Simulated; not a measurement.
# MnN2Cl2, LC-ωPBE: a self-consistent calculation at fixed positions

Program: an electronic-structure code (development build), plane waves with its own PAW datasets. The cell is a known structure type with other elements put in, at an estimated volume. It was generated, and needn't be a real material.

## Input

Lengths are in Å, energies in eV and positions fractional. Keys for the starting density, mixing and convergence are left out.

```yaml
crystal:
  lattice:
    - [3.97908, 4.032969, 0.0]
    - [3.97908, -4.032969, 0.0]
    - [0.0, 0.0, -3.852852]
  atoms:
    - { symbol: Mn, position: [0.0, 0.0, 0.0], spin: 4.5 }
    - { symbol: "N", position: [0.25, 0.75, 0.0], spin: 0.0 }
    - { symbol: "N", position: [0.75, 0.25, 0.0], spin: 0.0 }
    - { symbol: Cl, position: [0.226, 0.226, 0.5], spin: 0.0 }
    - { symbol: Cl, position: [0.774, 0.774, 0.5], spin: 0.0 }
kpoints:
  mp_grid: { grid: [2, 2, 3], shift: [0, 0, 0] }
magnetization:
  spin_polarized: true
scf:
  occupations: { method: fermi_dirac, width: 0.0222 }
hamiltonian:
  pseudopotentials: { kind: paw }
  xc: lc_wpbe
basis:
  ecutwfc: 420
```

## Result

The hybrid ran on the mesh above. Its free energy and density were then corrected to a 3×3×5 mesh, by adding the change that a PBE run showed between the two meshes.

- Free energy: -6825.1951 eV per cell, -1365.0390 eV per atom (its zero depends on the PAW datasets)
- Valence electrons: 39
- k-points at the start of the run: 6
- Spin: collinear
- Total spin moment of the cell: about -1.0 μB

Electrons near each atom are the smooth valence density's integral over a sphere (radii in Å: Mn 1.40, N 1.02, Cl 1.28). The spheres may overlap, only waves up to 11 Å⁻¹ are summed, and the values aren't ionic charges. The spin moments are the program's own, from other spheres that don't overlap.

| Atom | Electrons | Spin moment, μB |
|---|---|---|
| Mn 1 | 14.01 | 3.81 |
| N 2 | 4.14 | -2.04 |
| N 3 | 4.14 | -2.04 |
| Cl 4 | 6.20 | -0.04 |
| Cl 5 | 6.20 | -0.04 |

Long-wave Fourier components of the smooth valence density, as its integral over the cell times exp(-iG·r), in electrons:

| h k l | d, Å | Re | Im |
|---|---|---|---|
| 0 1 0 | 5.665 | 14.8 | 0.00 |
| 1 0 0 | 5.665 | 14.8 | 0.00 |
| 1 -1 0 | 4.033 | 13.8 | 0.00 |
| 1 1 0 | 3.979 | 10.0 | 0.00 |
| 0 0 1 | 3.853 | 9.48 | 0.00 |
| 0 1 1 | 3.186 | 9.39 | 0.00 |
| 0 1 -1 | 3.186 | 9.39 | 0.00 |
| 1 0 1 | 3.186 | 9.39 | 0.00 |
| 1 0 -1 | 3.186 | 9.39 | 0.00 |
| 0 2 0 | 2.833 | -2.17 | 0.00 |
| 2 0 0 | 2.833 | -2.17 | 0.00 |
| 1 -1 1 | 2.786 | -2.37 | 0.00 |
| 1 -1 -1 | 2.786 | -2.37 | 0.00 |
| 1 1 1 | 2.768 | 21.6 | 0.00 |

This state isn't known to be the ground state.
